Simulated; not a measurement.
# CrNLi, a composed functional: a self-consistent calculation at fixed positions

Program: an electronic-structure code (development build), plane waves with its own PAW datasets. The cell is a known structure type with other elements put in, at an estimated volume. It was generated, and needn't be a real material.

## Input

Lengths are in Å, energies in eV and positions fractional. Keys for the starting density, mixing and convergence are left out.

```yaml
crystal:
  lattice:
    - [1.89458144, 3.28150893, 0.0]
    - [-1.89458144, 3.28150893, 0.0]
    - [0.0, 0.0, 3.56935615]
  atoms:
    - { symbol: Cr, position: [0.6667, 0.6666, 0.0], spin: 3.0 }
    - { symbol: "N", position: [0.6667, 0.6666, 0.5] }
    - { symbol: Li, position: [0.0, 0.0, 0.5] }
kpoints:
  mp_grid: { grid: [3, 3, 3], shift: [0, 0, 0] }
magnetization:
  spin_polarized: true
scf:
  occupations: { method: cold, width: 0.0204 }
hamiltonian:
  pseudopotentials: { kind: paw }
  xc:
    exchange: pbe
    correlation: pbe
    exx: { coeff: 0.146, omega: 0.147 }
basis:
  ecutwfc: 420
```

## Result

The hybrid ran on the mesh above. Its free energy and density were then corrected to a 6×6×5 mesh, by adding the change that a PBE run showed between the two meshes.

- Free energy: -3965.7572 eV per cell, -1321.9191 eV per atom (its zero depends on the PAW datasets)
- Valence electrons: 22
- Spin: collinear
- Total spin moment of the cell: about 2.9 μB

Electrons near each atom are the smooth valence density's integral over a sphere (radii in Å: Cr 1.40, N 1.02, Li 1.40). The spheres may overlap, only waves up to 11 Å⁻¹ are summed, and the values aren't ionic charges. The spin moments are the program's own, from other spheres that don't overlap.

| Atom | Electrons | Spin moment, μB |
|---|---|---|
| Cr 1 | 14.00 | 2.26 |
| N 2 | 5.01 | -0.25 |
| Li 3 | 2.98 | 0.00 |

Long-wave Fourier components of the smooth valence density, as its integral over the cell times exp(-iG·r), in electrons:

| h k l | d, Å | Re | Im |
|---|---|---|---|
| 0 0 1 | 3.569 | 4.31 | 0.00 |
| 0 1 0 | 3.281 | -4.82 | 11.7 |
| 1 1 0 | 3.281 | -4.82 | -11.7 |
| 1 0 0 | 3.281 | -4.82 | 11.7 |
| 0 1 1 | 2.416 | -4.24 | 4.49 |
| 0 1 -1 | 2.416 | -4.23 | 4.49 |
| 1 0 1 | 2.416 | -4.24 | 4.50 |
| 1 0 -1 | 2.416 | -4.24 | 4.50 |
| 1 1 1 | 2.416 | -4.24 | -4.50 |
| 1 1 -1 | 2.416 | -4.24 | -4.50 |
| 1 2 0 | 1.895 | 9.62 | 0.00 |
| 1 -1 0 | 1.895 | 9.62 | 0.00 |
| 2 1 0 | 1.895 | 9.62 | 0.00 |
| 0 0 2 | 1.785 | 8.73 | 0.00 |

This state isn't known to be the ground state.
